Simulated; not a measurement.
# TlCl2, a composed functional: a self-consistent calculation at fixed positions

Program: an electronic-structure code (development build), plane waves with its own PAW datasets. The system is an isolated atom, molecule or cluster in a periodic box.

## Input

Lengths are in Å, energies in eV and positions fractional. Keys for the starting density, mixing and convergence are left out.

```yaml
crystal:
  lattice:
    - [12.038968, 0.0, 0.0]
    - [0.0, 12.038968, 0.0]
    - [0.0, 0.0, 12.038968]
  atoms:
    - { symbol: Tl, position: [0.5, 0.5, 0.5] }
    - { symbol: Cl, position: [0.5, 0.5, 0.685696184] }
    - { symbol: Cl, position: [0.5, 0.5, 0.314303816] }
kpoints:
  mp_grid: { grid: [1, 1, 1], shift: [0.0, 0.0, 0.0] }
magnetization:
  spin_polarized: false
scf:
  occupations: { method: gaussian, width: 0.0704 }
  lower_state_search: "off"
hamiltonian:
  pseudopotentials: { kind: paw }
  xc: { exchange: { b88: 0.49, rpw86: 0.51 }, correlation: pbe }
total_charge: -1
basis:
  ecutwfc: 420
```

## Result

- Free energy: -13688.0203 eV per cell, -4562.6734 eV per atom (its zero depends on the PAW datasets)
- Energy extrapolated to zero smearing: -13688.0203 eV per cell
- Valence electrons: 28
- k-points at the start of the run: 1
- Spin: not polarised

Electrons near each atom are the smooth valence density's integral over a sphere (radii in Å: Tl 1.40, Cl 1.28). The spheres may overlap, only waves up to 11 Å⁻¹ are summed, and the values aren't ionic charges.

| Atom | Electrons |
|---|---|
| Tl 1 | 11.57 |
| Cl 2 | 6.34 |
| Cl 3 | 6.34 |

Long-wave Fourier components of the smooth valence density, as its integral over the cell times exp(-iG·r), in electrons:

| h k l | d, Å | Re | Im |
|---|---|---|---|
| 0 0 1 | 12.039 | -17.7 | 0.00 |
| 0 1 0 | 12.039 | -26.6 | 0.00 |
| 1 0 0 | 12.039 | -26.6 | 0.00 |
| 0 1 1 | 8.513 | 16.9 | 0.00 |
| 0 1 -1 | 8.513 | 16.9 | 0.00 |
| 1 0 1 | 8.513 | 16.9 | 0.00 |
| 1 0 -1 | 8.513 | 16.9 | 0.00 |
| 1 1 0 | 8.513 | 25.3 | 0.00 |
| 1 -1 0 | 8.513 | 25.3 | 0.00 |
| 1 1 1 | 6.951 | -16.2 | 0.00 |
| 1 1 -1 | 6.951 | -16.2 | 0.00 |
| 1 -1 1 | 6.951 | -16.2 | 0.00 |
| 1 -1 -1 | 6.951 | -16.2 | 0.00 |
| 0 0 2 | 6.019 | 2.10 | 0.00 |

This state isn't known to be the ground state.
